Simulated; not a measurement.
# O9BaTa2Bi2, r2SCAN: a self-consistent calculation at fixed positions

Program: an electronic-structure code (development build), plane waves with its own PAW datasets. The cell is strained, with displaced atoms. It was generated, and needn't be a real material.

## Input

Lengths are in Å, energies in eV and positions fractional. Keys for the starting density, mixing and convergence are left out.

```yaml
crystal:
  lattice:
    - [-0.01023, 3.852396, 0.046311]
    - [3.867606, -0.01023, -0.000142]
    - [1.929149, 1.770193, -12.957115]
  atoms:
    - { symbol: O, position: [0.331169, 0.328072, 0.321414] }
    - { symbol: O, position: [0.664775, 0.684173, 0.678688] }
    - { symbol: Ba, position: [0.000861, 0.975521, 0.006314] }
    - { symbol: Ta, position: [0.404987, 0.420857, 0.172089] }
    - { symbol: Ta, position: [0.583398, 0.568807, 0.825528] }
    - { symbol: O, position: [0.509114, 0.524369, 0.999699] }
    - { symbol: O, position: [0.772781, 0.253794, 0.500737] }
    - { symbol: O, position: [0.261707, 0.754937, 0.499858] }
    - { symbol: O, position: [0.905756, 0.409145, 0.158168] }
    - { symbol: O, position: [0.441797, 0.900886, 0.162344] }
    - { symbol: O, position: [0.107772, 0.582524, 0.84172] }
    - { symbol: O, position: [0.590104, 0.068968, 0.839123] }
    - { symbol: Bi, position: [0.216179, 0.172477, 0.60614] }
    - { symbol: Bi, position: [0.822126, 0.819006, 0.391629] }
kpoints:
  mp_grid: { grid: [5, 5, 2], shift: [0.5, 0.0, 0.0] }
magnetization:
  spin_polarized: false
scf:
  occupations: { method: fermi_dirac }
  lower_state_search: "off"
hamiltonian:
  pseudopotentials: { kind: paw }
  xc: r2scan
basis:
  ecutwfc: 500
```

## Result

- Free energy: -55803.7768 eV per cell, -3985.9841 eV per atom (its zero depends on the PAW datasets)
- Energy extrapolated to zero smearing: -55803.7768 eV per cell
- Valence electrons: 120
- k-points at the start of the run: 26
- Spin: not polarised

Electrons near each atom are the smooth valence density's integral over a sphere (radii in Å: O 0.95, Ba 1.40, Ta 1.40, Bi 1.40). The spheres may overlap, only waves up to 11 Å⁻¹ are summed, and the values aren't ionic charges.

| Atom | Electrons |
|---|---|
| O 1 | 5.67 |
| O 2 | 5.69 |
| Ba 3 | 7.48 |
| Ta 4 | 12.10 |
| Ta 5 | 12.14 |
| O 6 | 5.74 |
| O 7 | 5.63 |
| O 8 | 5.64 |
| O 9 | 5.89 |
| O 10 | 5.90 |
| O 11 | 5.90 |
| O 12 | 5.87 |
| Bi 13 | 12.49 |
| Bi 14 | 12.46 |

Long-wave Fourier components of the smooth valence density, as its integral over the cell times exp(-iG·r), in electrons:

| h k l | d, Å | Re | Im |
|---|---|---|---|
| 0 0 1 | 12.977 | 0.06 | -0.41 |
| 0 0 2 | 6.489 | 1.26 | -0.66 |
| 0 0 3 | 4.326 | -18.5 | -0.67 |
| 0 1 0 | 3.825 | -10.4 | 2.09 |
| 0 1 1 | 3.825 | -15.7 | 1.81 |
| 1 0 0 | 3.823 | -13.2 | -0.53 |
| 1 0 1 | 3.797 | -12.9 | -0.82 |
| 1 0 -1 | 3.550 | -6.42 | 2.71 |
| 0 1 -1 | 3.531 | -7.40 | 0.94 |
| 0 1 2 | 3.531 | -3.29 | 0.28 |
| 1 0 2 | 3.488 | -2.77 | 1.52 |
| 0 0 4 | 3.244 | -16.1 | -1.17 |
| 1 0 -2 | 3.129 | 23.5 | -1.71 |
| 0 1 -2 | 3.101 | 22.3 | 1.47 |

This state isn't known to be the ground state.
